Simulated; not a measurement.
# Sc2Cd6, a composed functional: a self-consistent calculation at fixed positions

Program: an electronic-structure code (development build), plane waves with its own PAW datasets. The cell is a slab in vacuum. It was generated, and needn't be a real material.

## Input

Lengths are in Å, energies in eV and positions fractional. Keys for the starting density, mixing and convergence are left out.

```yaml
crystal:
  lattice:
    - [4.961458, 0.0, 0.0]
    - [-0.011285, -6.489414, 0.0]
    - [0.0, 0.0, 17.550736]
  atoms:
    - { symbol: Sc, position: [0.24552, 0.770497, 0.263712] }
    - { symbol: Sc, position: [0.740984, 0.744173, 0.054001] }
    - { symbol: Cd, position: [0.253364, 0.005942, 0.10395] }
    - { symbol: Cd, position: [0.788359, 0.987055, 0.214998] }
    - { symbol: Cd, position: [0.217244, 0.244002, 0.263232] }
    - { symbol: Cd, position: [0.752907, 0.517633, 0.219685] }
    - { symbol: Cd, position: [0.240951, 0.501872, 0.104775] }
    - { symbol: Cd, position: [0.75084, 0.263376, 0.050775] }
kpoints:
  mp_grid: { grid: [4, 3, 1], shift: [0.5, 0.5, 0.0] }
magnetization:
  spin_polarized: false
scf:
  occupations: { method: cold, width: 0.279 }
  lower_state_search: "off"
hamiltonian:
  pseudopotentials: { kind: paw }
  xc: { exchange: r2scan, correlation: pbe }
basis:
  ecutwfc: 500
```

## Result

- Free energy: -53884.7311 eV per cell, -6735.5914 eV per atom (its zero depends on the PAW datasets)
- Energy extrapolated to zero smearing: -53884.7098 eV per cell
- Valence electrons: 142
- k-points at the start of the run: 6
- Spin: not polarised

Electrons near each atom are the smooth valence density's integral over a sphere (radii in Å: Sc 1.40, Cd 1.40). The spheres may overlap, only waves up to 11 Å⁻¹ are summed, and the values aren't ionic charges.

| Atom | Electrons |
|---|---|
| Sc 1 | 9.29 |
| Sc 2 | 9.24 |
| Cd 3 | 18.71 |
| Cd 4 | 18.77 |
| Cd 5 | 18.68 |
| Cd 6 | 18.71 |
| Cd 7 | 18.72 |
| Cd 8 | 18.66 |

Long-wave Fourier components of the smooth valence density, as its integral over the cell times exp(-iG·r), in electrons:

| h k l | d, Å | Re | Im |
|---|---|---|---|
| 0 0 1 | 17.551 | 65.6 | -103 |
| 0 0 2 | 8.775 | -30.6 | -64.6 |
| 0 1 0 | 6.489 | 0.06 | -14.7 |
| 0 1 1 | 6.087 | -9.51 | -8.39 |
| 0 1 -1 | 6.087 | 6.85 | -6.13 |
| 0 0 3 | 5.850 | -12.6 | -0.07 |
| 0 1 2 | 5.218 | -4.83 | -1.41 |
| 0 1 -2 | 5.218 | -0.48 | -2.35 |
| 1 0 0 | 4.962 | 8.36 | -0.12 |
| 1 0 1 | 4.774 | -3.82 | -2.38 |
| 1 0 -1 | 4.774 | 5.31 | 13.9 |
| 0 0 4 | 4.388 | 23.4 | -24.0 |
| 0 1 3 | 4.345 | -2.76 | -7.01 |
| 0 1 -3 | 4.345 | -0.24 | -11.3 |

This state isn't known to be the ground state.
